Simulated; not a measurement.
# Cs2FeF6Na, r2SCAN +U: a self-consistent calculation at fixed positions

Program: an electronic-structure code (development build), plane waves with its own PAW datasets. The cell matches entry 1540079 of the Crystallography Open Database, at 0.985 times its volume per atom.

## Input

Lengths are in Å, energies in eV and positions fractional. Keys for the starting density, mixing and convergence are left out.

```yaml
crystal:
  lattice:
    - [0.0, 4.34764811, 4.34764811]
    - [4.34764811, 0.0, 4.34764811]
    - [4.34764811, 4.34764811, 0.0]
  atoms:
    - { symbol: Cs, position: [0.25, 0.25, 0.25] }
    - { symbol: Cs, position: [0.75, 0.75, 0.75] }
    - { symbol: Fe, position: [0.0, 0.0, 0.0] }
    - { symbol: F, position: [0.7769, 0.2231, 0.2231] }
    - { symbol: F, position: [0.2231, 0.7769, 0.2231] }
    - { symbol: F, position: [0.2231, 0.7769, 0.7769] }
    - { symbol: F, position: [0.7769, 0.2231, 0.7769] }
    - { symbol: F, position: [0.2231, 0.2231, 0.7769] }
    - { symbol: F, position: [0.7769, 0.7769, 0.2231] }
    - { symbol: Na, position: [0.5, 0.5, 0.5] }
kpoints:
  mp_grid: { grid: [4, 4, 4], shift: [0.0, 0.0, 0.0] }
magnetization:
  spin_polarized: false
scf:
  occupations: { method: cold, width: 0.2121 }
  lower_state_search: "off"
hamiltonian:
  pseudopotentials: { kind: paw }
  xc: r2scan
  hubbard:
    projectors: atomic
    sites: [{ species: Fe, l: d, u: 6.95, j: 0.75 }]
basis:
  ecutwfc: 500
```

## Result

- Free energy: -22210.1302 eV per cell, -2221.0130 eV per atom (its zero depends on the PAW datasets)
- Energy extrapolated to zero smearing: -22210.1203 eV per cell
- Valence electrons: 85
- k-points at the start of the run: 8
- Spin: not polarised

Electrons near each atom are the smooth valence density's integral over a sphere (radii in Å: Cs 1.40, Fe 1.40, F 0.96, Na 1.40). The spheres may overlap, only waves up to 11 Å⁻¹ are summed, and the values aren't ionic charges.

| Atom | Electrons |
|---|---|
| Cs 1 | 6.71 |
| Cs 2 | 6.71 |
| Fe 3 | 16.22 |
| F 4 | 6.72 |
| F 5 | 6.72 |
| F 6 | 6.72 |
| F 7 | 6.72 |
| F 8 | 6.72 |
| F 9 | 6.72 |
| Na 10 | 8.25 |

Eigenvalues of the Hubbard occupation matrices (for one spin):

- Fe 3 3d: 0.25 0.25 0.93 0.93 0.93

Long-wave Fourier components of the smooth valence density, as the integral over the cell of the density times exp(-iG·r), in electrons:

| h k l | d, Å | Re | Im |
|---|---|---|---|
| 0 0 1 | 5.020 | 12.5 | 0.00 |
| 0 1 0 | 5.020 | 12.5 | 0.00 |
| 1 0 0 | 5.020 | 12.5 | 0.00 |
| 1 1 1 | 5.020 | 12.5 | 0.00 |
| 0 1 1 | 4.348 | 23.7 | 0.00 |
| 1 0 1 | 4.348 | 23.7 | 0.00 |
| 1 1 0 | 4.348 | 23.7 | 0.00 |
| 0 1 -1 | 3.074 | 14.4 | 0.00 |
| 1 0 -1 | 3.074 | 14.4 | 0.00 |
| 1 1 2 | 3.074 | 14.4 | 0.00 |
| 1 2 1 | 3.074 | 14.4 | 0.00 |
| 1 -1 0 | 3.074 | 14.4 | 0.00 |
| 2 1 1 | 3.074 | 14.4 | 0.00 |
| 0 1 2 | 2.622 | 2.55 | 0.00 |

A later search on this cell and these settings reached a state 24 meV per atom lower, so the state above isn't the ground state. Spin polarisation was switched off, and a magnetic state may lie much lower.
